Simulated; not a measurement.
# Sb2TeSe2, PBE: a self-consistent calculation at fixed positions

Program: an electronic-structure code (development build), plane waves with its own PAW datasets. The cell is strained, with displaced atoms. It was generated, and needn't be a real material.

## Input

Lengths are in Å, energies in eV and positions fractional. Keys for the starting density, mixing and convergence are left out.

```yaml
crystal:
  lattice:
    - [2.110381, 3.665023, -0.00156]
    - [-2.139599, 3.681891, -0.014778]
    - [0.041342, -2.471524, 10.242254]
  atoms:
    - { symbol: Sb, position: [0.345541, 0.338474, 0.16564] }
    - { symbol: Sb, position: [0.620181, 0.627101, 0.792069] }
    - { symbol: Te, position: [0.178323, 0.24951, 0.616723] }
    - { symbol: Se, position: [0.810593, 0.742246, 0.31825] }
    - { symbol: Se, position: [0.939242, 0.970384, 0.973173] }
kpoints:
  mp_grid: { grid: [5, 5, 2], shift: [0.0, 0.0, 0.5] }
magnetization:
  spin_polarized: false
scf:
  occupations: { method: methfessel_paxton, width: 0.0308 }
  lower_state_search: "off"
hamiltonian:
  pseudopotentials: { kind: paw }
  xc: pbe
basis:
  ecutwfc: 420
```

## Result

- Free energy: -30887.7997 eV per cell, -6177.5599 eV per atom (its zero depends on the PAW datasets)
- Energy extrapolated to zero smearing: -30887.7997 eV per cell
- Valence electrons: 78
- k-points at the start of the run: 25
- Spin: not polarised

Electrons near each atom are the smooth valence density's integral over a sphere (radii in Å: Sb 1.40, Te 1.40, Se 1.40). The spheres may overlap, only waves up to 11 Å⁻¹ are summed, and the values aren't ionic charges.

| Atom | Electrons |
|---|---|
| Sb 1 | 12.81 |
| Sb 2 | 12.89 |
| Te 3 | 14.00 |
| Se 4 | 14.85 |
| Se 5 | 14.91 |

Long-wave Fourier components of the smooth valence density, as the integral over the cell of the density times exp(-iG·r), in electrons:

| h k l | d, Å | Re | Im |
|---|---|---|---|
| 0 0 1 | 10.237 | 8.36 | 0.17 |
| 0 0 2 | 5.118 | -10.8 | -2.30 |
| 0 1 0 | 3.662 | -1.06 | 2.18 |
| 1 1 -1 | 3.649 | -3.32 | 1.10 |
| 1 0 0 | 3.642 | 7.39 | 4.60 |
| 0 1 -1 | 3.595 | 3.84 | 2.43 |
| 1 1 0 | 3.569 | -14.6 | 4.83 |
| 1 0 -1 | 3.563 | -1.34 | 5.81 |
| 0 0 3 | 3.412 | 11.1 | 10.4 |
| 1 1 -2 | 3.319 | 14.1 | -0.58 |
| 0 1 1 | 3.317 | 10.6 | 2.91 |
| 1 0 1 | 3.312 | 3.15 | 3.11 |
| 0 1 -2 | 3.175 | 47.8 | -12.5 |
| 1 1 1 | 3.147 | 39.5 | 18.1 |

This state isn't known to be the ground state.
